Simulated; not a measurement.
# O2Pd2, PBE: a self-consistent calculation at fixed positions

Program: an electronic-structure code (development build), plane waves with its own PAW datasets. The cell is strained, with displaced atoms. It was generated, and needn't be a real material.

## Input

Lengths are in Å, energies in eV and positions fractional. Keys for the starting density, mixing and convergence are left out.

```yaml
crystal:
  lattice:
    - [2.992888, 0.023312, 0.092464]
    - [0.023312, 2.959522, -0.016824]
    - [0.162577, -0.029581, 5.126853]
  atoms:
    - { symbol: O, position: [0.000628, 0.007983, 0.249215] }
    - { symbol: O, position: [0.992215, 0.96465, 0.749903] }
    - { symbol: Pd, position: [0.467179, 0.969295, 0.994718], spin: 1, spin_axis: [-0.6166, -0.29622, -0.72942] }
    - { symbol: Pd, position: [0.981888, 0.508855, 0.483307], spin: 1, spin_axis: [0.61316, -0.07317, 0.78657] }
kpoints:
  mp_grid: { grid: [6, 6, 4], shift: [0.5, 0.5, 0.5] }
magnetization:
  noncollinear: true
  spin_orbit: false
scf:
  occupations: { method: fermi_dirac }
hamiltonian:
  pseudopotentials: { kind: paw }
  xc: pbe
basis:
  ecutwfc: 420
```

## Result

- Free energy: -15076.4381 eV per cell, -3769.1095 eV per atom (its zero depends on the PAW datasets)
- Energy extrapolated to zero smearing: -15076.4297 eV per cell
- Valence electrons: 48
- k-points at the start of the run: 72
- Spin: spinor wavefunctions, with every site's spin moment under 0.01 μB

Electrons near each atom are the smooth valence density's integral over a sphere (radii in Å: O 0.95, Pd 1.40). The spheres may overlap, only waves up to 11 Å⁻¹ are summed, and the values aren't ionic charges.

| Atom | Electrons |
|---|---|
| O 1 | 5.86 |
| O 2 | 5.79 |
| Pd 3 | 17.97 |
| Pd 4 | 18.01 |

Long-wave Fourier components of the smooth valence density, as the integral over the cell of the density times exp(-iG·r), in electrons:

| h k l | d, Å | Re | Im |
|---|---|---|---|
| 0 0 1 | 5.119 | 0.10 | -1.08 |
| 1 0 0 | 2.988 | 8.70 | -0.89 |
| 0 1 0 | 2.959 | 8.17 | 3.55 |
| 1 0 1 | 2.654 | -20.5 | -4.72 |
| 0 1 -1 | 2.575 | 21.1 | 0.05 |
| 0 0 2 | 2.560 | 12.2 | 2.75 |
| 0 1 1 | 2.548 | 18.8 | 2.63 |
| 1 0 -1 | 2.513 | -19.4 | -1.80 |
| 1 1 0 | 2.120 | -9.08 | -2.89 |
| 1 -1 0 | 2.086 | -9.30 | -1.82 |
| 1 0 2 | 2.007 | -6.25 | 0.16 |
| 1 1 1 | 1.984 | -0.34 | -1.98 |
| 1 -1 1 | 1.968 | 0.40 | 1.57 |
| 0 1 -2 | 1.948 | -5.65 | 2.35 |

This state isn't known to be the ground state.
